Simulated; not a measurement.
# Pb3Pr, PBE: a self-consistent calculation at fixed positions

Program: an electronic-structure code (development build), plane waves with its own PAW datasets. The cell is a known structure type with other elements put in, then strained and with its atoms displaced. It was generated, and needn't be a real material.

## Input

Lengths are in Å, energies in eV and positions fractional. Keys for the starting density, mixing and convergence are left out.

```yaml
crystal:
  lattice:
    - [5.01157, 0.094101, -0.10488]
    - [0.094101, 4.985808, 0.045098]
    - [-0.10488, 0.045098, 4.80796]
  atoms:
    - { symbol: Pb, position: [0.992377, 0.489263, 0.510659] }
    - { symbol: Pb, position: [0.486357, 0.002602, 0.499791] }
    - { symbol: Pb, position: [0.508823, 0.42961, 0.996922] }
    - { symbol: Pr, position: [0.020353, 0.019821, 0.027388] }
kpoints:
  mp_grid: { grid: [4, 4, 4], shift: [0.0, 0.5, 0.0] }
magnetization:
  spin_polarized: false
scf:
  occupations: { method: fermi_dirac }
  lower_state_search: "off"
hamiltonian:
  pseudopotentials: { kind: paw }
  xc: pbe
basis:
  ecutwfc: 420
```

## Result

- Free energy: -42654.4872 eV per cell, -10663.6218 eV per atom (its zero depends on the PAW datasets)
- Energy extrapolated to zero smearing: -42654.2635 eV per cell
- Valence electrons: 55
- k-points at the start of the run: 32
- Spin: not polarised

Electrons near each atom are the smooth valence density's integral over a sphere (radii in Å: Pb 1.40, Pr 1.40). The spheres may overlap, only waves up to 11 Å⁻¹ are summed, and the values aren't ionic charges.

| Atom | Electrons |
|---|---|
| Pb 1 | 12.04 |
| Pb 2 | 12.06 |
| Pb 3 | 12.07 |
| Pr 4 | 10.43 |

Long-wave Fourier components of the smooth valence density, as the integral over the cell of the density times exp(-iG·r), in electrons:

| h k l | d, Å | Re | Im |
|---|---|---|---|
| 1 0 0 | 5.005 | -1.67 | -0.99 |
| 0 1 0 | 4.982 | -0.66 | -6.72 |
| 0 0 1 | 4.804 | -1.79 | -0.64 |
| 1 1 0 | 3.601 | -2.70 | -0.10 |
| 1 0 -1 | 3.543 | -1.85 | 0.69 |
| 0 1 1 | 3.493 | -1.35 | -5.74 |
| 1 -1 0 | 3.466 | -2.94 | -4.78 |
| 0 1 -1 | 3.425 | -1.31 | -1.93 |
| 1 0 1 | 3.393 | -2.31 | -0.74 |
| 1 1 -1 | 2.905 | 26.3 | 3.94 |
| 1 -1 -1 | 2.871 | 25.5 | -1.56 |
| 1 1 1 | 2.858 | 25.4 | 1.47 |
| 1 -1 1 | 2.754 | 24.3 | -3.85 |
| 2 0 0 | 2.503 | 21.9 | -0.12 |

This state isn't known to be the ground state. Spin polarisation was switched off, and a magnetic state may lie much lower.
